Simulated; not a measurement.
# F2Ba2O2Pd, PBE with spin-orbit coupling: a self-consistent calculation at fixed positions

Program: an electronic-structure code (development build), plane waves with its own PAW datasets. The cell is strained, with displaced atoms. It was generated, and needn't be a real material.

## Input

Lengths are in Å, energies in eV and positions fractional. Keys for the starting density, mixing and convergence are left out.

```yaml
crystal:
  lattice:
    - [0.014718, 4.138177, 0.038246]
    - [4.280542, 0.014718, -0.056118]
    - [2.242831, 2.011565, -7.308692]
  atoms:
    - { symbol: F, position: [0.760384, 0.2499, 0.500206] }
    - { symbol: F, position: [0.233809, 0.753556, 0.514005] }
    - { symbol: Ba, position: [0.357156, 0.382982, 0.268115] }
    - { symbol: Ba, position: [0.653905, 0.643278, 0.730681] }
    - { symbol: O, position: [0.516153, 0.017757, 0.003287] }
    - { symbol: O, position: [0.991223, 0.496136, 0.998006] }
    - { symbol: Pd, position: [0.006456, 0.013883, 0.992644], spin: 1, spin_axis: [0.66819, -0.41813, 0.61538] }
kpoints:
  mp_grid: { grid: [5, 5, 3], shift: [0.5, 0.5, 0.5] }
magnetization:
  noncollinear: true
  spin_orbit: true
scf:
  occupations: { method: cold, width: 0.1544 }
hamiltonian:
  pseudopotentials: { kind: paw_fr }
  xc: pbe
basis:
  ecutwfc: 420
```

## Result

- Free energy: -21642.1555 eV per cell, -3091.7365 eV per atom (its zero depends on the PAW datasets)
- Energy extrapolated to zero smearing: -21642.1612 eV per cell
- Valence electrons: 64
- k-points at the start of the run: 75
- Spin: spinor wavefunctions
- Total spin moment of the cell: about (0.0, 0.0, 0.3) μB

Electrons near each atom are the smooth valence density's integral over a sphere (radii in Å: F 0.96, Ba 1.40, O 0.95, Pd 1.40). The spheres may overlap, only waves up to 11 Å⁻¹ are summed, and the values aren't ionic charges. The spin moments are the program's own, under a smooth weight round each atom that overlaps its neighbours', so an atom can show some of a neighbour's spin and they needn't add up to the total.

| Atom | Electrons | Spin moment (x, y, z), μB |
|---|---|---|
| F 1 | 6.70 | 0.00, 0.00, 0.00 |
| F 2 | 6.70 | 0.00, 0.00, 0.00 |
| Ba 3 | 7.36 | 0.00, 0.00, 0.00 |
| Ba 4 | 7.39 | 0.00, 0.00, 0.00 |
| O 5 | 5.59 | 0.02, 0.00, 0.12 |
| O 6 | 5.58 | 0.01, 0.00, 0.04 |
| Pd 7 | 17.31 | 0.02, 0.00, 0.15 |

Long-wave Fourier components of the smooth valence density, as the integral over the cell of the density times exp(-iG·r), in electrons:

| h k l | d, Å | Re | Im |
|---|---|---|---|
| 0 0 1 | 7.297 | 12.7 | 1.35 |
| 0 1 1 | 4.136 | 6.20 | -0.87 |
| 0 1 0 | 4.078 | 6.59 | -1.31 |
| 1 0 0 | 4.000 | 8.58 | 0.49 |
| 1 0 1 | 3.962 | 5.70 | 1.30 |
| 0 0 2 | 3.648 | 26.0 | -0.03 |
| 0 1 2 | 3.256 | 19.9 | -1.50 |
| 1 0 -1 | 3.181 | 17.2 | -0.81 |
| 0 1 -1 | 3.172 | 18.4 | -2.58 |
| 1 0 2 | 3.124 | 17.6 | 1.49 |
| 1 1 1 | 2.986 | -1.58 | -0.68 |
| 1 -1 0 | 2.964 | -1.71 | 0.35 |
| 1 -1 -1 | 2.776 | 11.5 | 0.48 |
| 1 1 2 | 2.768 | 12.7 | -0.57 |

This state isn't known to be the ground state.
